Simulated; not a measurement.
# Cs2PdBr4, PBE0: a self-consistent calculation at fixed positions

Program: an electronic-structure code (development build), plane waves with its own PAW datasets. The cell is a known structure type with other elements put in, at an estimated volume. It was generated, and needn't be a real material.

## Input

Lengths are in Å, energies in eV and positions fractional. Keys for the starting density, mixing and convergence are left out.

```yaml
crystal:
  lattice:
    - [7.723862, 0.0, 0.0]
    - [0.0, 7.723862, 0.0]
    - [0.0, 0.0, 4.87358]
  atoms:
    - { symbol: Cs, position: [0.0, 0.5, 0.5] }
    - { symbol: Cs, position: [0.5, 0.0, 0.5] }
    - { symbol: Pd, position: [0.0, 0.0, 0.0] }
    - { symbol: Br, position: [0.221, 0.221, 0.0] }
    - { symbol: Br, position: [0.779, 0.221, 0.0] }
    - { symbol: Br, position: [0.779, 0.779, 0.0] }
    - { symbol: Br, position: [0.221, 0.779, 0.0] }
kpoints:
  mp_grid: { grid: [1, 1, 2], shift: [0, 0, 0] }
magnetization:
  spin_polarized: false
scf:
  occupations: { method: methfessel_paxton, width: 0.2785 }
hamiltonian:
  pseudopotentials: { kind: paw }
  xc: pbe0
basis:
  ecutwfc: 420
```

## Result

The hybrid ran on the mesh above. Its free energy and density were then corrected to a 3×3×4 mesh, by adding the change that a PBE run showed between the two meshes.

- Free energy: -29473.3519 eV per cell, -4210.4788 eV per atom (its zero depends on the PAW datasets)
- Valence electrons: 64
- k-points at the start of the run: 2
- Spin: not polarised

Electrons near each atom are the smooth valence density's integral over a sphere (radii in Å: Cs 1.40, Pd 1.40, Br 1.40). The spheres may overlap, only waves up to 11 Å⁻¹ are summed, and the values aren't ionic charges.

| Atom | Electrons |
|---|---|
| Cs 1 | 6.69 |
| Cs 2 | 6.69 |
| Pd 3 | 17.40 |
| Br 4 | 6.16 |
| Br 5 | 6.16 |
| Br 6 | 6.16 |
| Br 7 | 6.16 |

Long-wave Fourier components of the smooth valence density, as the integral over the cell of the density times exp(-iG·r), in electrons:

| h k l | d, Å | Re | Im |
|---|---|---|---|
| 0 1 0 | 7.724 | 21.2 | 0.00 |
| 1 0 0 | 7.724 | 21.2 | 0.00 |
| 1 1 0 | 5.462 | 3.82 | 0.00 |
| 1 -1 0 | 5.462 | 3.82 | 0.00 |
| 0 0 1 | 4.874 | 24.1 | 0.00 |
| 0 1 1 | 4.122 | 17.2 | 0.00 |
| 0 1 -1 | 4.122 | 17.2 | 0.00 |
| 1 0 1 | 4.122 | 17.2 | 0.00 |
| 1 0 -1 | 4.122 | 17.2 | 0.00 |
| 0 2 0 | 3.862 | 7.02 | 0.00 |
| 2 0 0 | 3.862 | 7.02 | 0.00 |
| 1 1 1 | 3.636 | 21.9 | 0.00 |
| 1 1 -1 | 3.636 | 21.9 | 0.00 |
| 1 -1 1 | 3.636 | 21.9 | 0.00 |

This state isn't known to be the ground state.
